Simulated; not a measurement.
# Au6Si2, a composed functional: a self-consistent calculation at fixed positions

Program: an electronic-structure code (development build), plane waves with its own PAW datasets. The cell is a known structure type with other elements put in, at an estimated volume. It was generated, and needn't be a real material.

## Input

Lengths are in Å, energies in eV and positions fractional. Keys for the starting density, mixing and convergence are left out.

```yaml
crystal:
  lattice:
    - [5.635953, 0.0, 0.0]
    - [-2.817977, 4.88088, 0.0]
    - [-2.817977, 1.62696, 5.823439]
  atoms:
    - { symbol: Au, position: [0.75836, 0.90844, 0.2579] }
    - { symbol: Au, position: [0.09156, 0.59202, 0.2579] }
    - { symbol: Au, position: [0.40798, 0.24164, 0.2579] }
    - { symbol: Au, position: [0.24164, 0.09156, 0.7421] }
    - { symbol: Au, position: [0.90844, 0.40798, 0.7421] }
    - { symbol: Au, position: [0.59202, 0.75836, 0.7421] }
    - { symbol: Si, position: [0.05269, 0.94731, 0.15797] }
    - { symbol: Si, position: [0.94731, 0.05269, 0.84203] }
kpoints:
  mp_grid: { grid: [4, 4, 3], shift: [0.0, 0.0, 0.5] }
magnetization:
  spin_polarized: false
scf:
  occupations: { method: fermi_dirac }
  lower_state_search: "off"
hamiltonian:
  pseudopotentials: { kind: paw }
  xc: { exchange: { b88: 0.77, rpw86: 0.23 }, correlation: vwn5 }
basis:
  ecutwfc: 420
```

## Result

- Free energy: -81054.6136 eV per cell, -10131.8267 eV per atom (its zero depends on the PAW datasets)
- Energy extrapolated to zero smearing: -81054.5847 eV per cell
- Valence electrons: 122
- k-points at the start of the run: 26
- Spin: not polarised

Electrons near each atom are the smooth valence density's integral over a sphere (radii in Å: Au 1.40, Si 1.40). The spheres may overlap, only waves up to 11 Å⁻¹ are summed, and the values aren't ionic charges.

| Atom | Electrons |
|---|---|
| Au 1 | 18.15 |
| Au 2 | 18.15 |
| Au 3 | 18.15 |
| Au 4 | 18.15 |
| Au 5 | 18.15 |
| Au 6 | 18.15 |
| Si 7 | 7.76 |
| Si 8 | 7.76 |

Long-wave Fourier components of the smooth valence density, as its integral over the cell times exp(-iG·r), in electrons:

| h k l | d, Å | Re | Im |
|---|---|---|---|
| 0 0 1 | 5.823 | -1.66 | 0.00 |
| 0 1 0 | 4.701 | 6.42 | 0.00 |
| 1 -1 -1 | 4.701 | 6.42 | 0.00 |
| 1 0 0 | 4.701 | 6.42 | 0.00 |
| 0 1 1 | 4.261 | 6.18 | 0.00 |
| 1 -1 0 | 4.261 | 6.17 | 0.00 |
| 1 0 -1 | 4.261 | 6.18 | 0.00 |
| 0 1 -1 | 3.255 | -1.80 | 0.00 |
| 1 -1 -2 | 3.255 | -1.79 | 0.00 |
| 1 0 1 | 3.255 | -1.80 | 0.00 |
| 0 0 2 | 2.912 | -68.8 | 0.00 |
| 0 1 2 | 2.841 | -1.72 | 0.00 |
| 1 0 -2 | 2.841 | -1.72 | 0.00 |
| 1 -1 1 | 2.841 | -1.73 | 0.00 |

This state isn't known to be the ground state.
